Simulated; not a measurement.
# BeZnF3, PBE: a self-consistent calculation at fixed positions

Program: an electronic-structure code (development build), plane waves with its own PAW datasets. The cell is a known structure type with other elements put in, at an estimated volume. It was generated, and needn't be a real material.

## Input

Lengths are in Å, energies in eV and positions fractional. Keys for the starting density, mixing and convergence are left out.

```yaml
crystal:
  lattice:
    - [3.47854, 0.0, 0.0]
    - [0.0, 3.47854, 0.0]
    - [0.0, 0.0, 3.47854]
  atoms:
    - { symbol: Be, position: [0.0, 0.0, 0.0] }
    - { symbol: Zn, position: [0.5, 0.5, 0.5] }
    - { symbol: F, position: [0.5, 0.5, 0.0] }
    - { symbol: F, position: [0.0, 0.5, 0.5] }
    - { symbol: F, position: [0.5, 0.0, 0.5] }
kpoints:
  mp_grid: { grid: [5, 5, 5], shift: [0.0, 0.0, 0.0] }
magnetization:
  spin_polarized: false
scf:
  occupations: { method: fermi_dirac }
  lower_state_search: "off"
hamiltonian:
  pseudopotentials: { kind: paw }
  xc: pbe
basis:
  ecutwfc: 420
```

## Result

- Free energy: -5830.2568 eV per cell, -1166.0514 eV per atom (its zero depends on the PAW datasets)
- Energy extrapolated to zero smearing: -5830.2234 eV per cell
- Valence electrons: 35
- k-points at the start of the run: 10
- Spin: not polarised

Electrons near each atom are the smooth valence density's integral over a sphere (radii in Å: Be 1.31, Zn 1.40, F 0.96). The spheres may overlap, only waves up to 11 Å⁻¹ are summed, and the values aren't ionic charges.

| Atom | Electrons |
|---|---|
| Be 1 | 1.15 |
| Zn 2 | 15.31 |
| F 3 | 6.92 |
| F 4 | 6.92 |
| F 5 | 6.92 |

Long-wave Fourier components of the smooth valence density, as its integral over the cell times exp(-iG·r), in electrons:

| h k l | d, Å | Re | Im |
|---|---|---|---|
| 0 0 1 | 3.478 | -14.3 | 0.00 |
| 0 1 0 | 3.478 | -14.3 | 0.00 |
| 1 0 0 | 3.478 | -14.3 | 0.00 |
| 0 1 1 | 2.460 | 2.87 | 0.00 |
| 0 1 -1 | 2.460 | 2.87 | 0.00 |
| 1 0 1 | 2.460 | 2.87 | 0.00 |
| 1 0 -1 | 2.460 | 2.87 | 0.00 |
| 1 1 0 | 2.460 | 2.87 | 0.00 |
| 1 -1 0 | 2.460 | 2.87 | 0.00 |
| 1 1 1 | 2.008 | 5.54 | 0.00 |
| 1 1 -1 | 2.008 | 5.54 | 0.00 |
| 1 -1 1 | 2.008 | 5.54 | 0.00 |
| 1 -1 -1 | 2.008 | 5.54 | 0.00 |
| 0 0 2 | 1.739 | 15.9 | 0.00 |

This state isn't known to be the ground state.
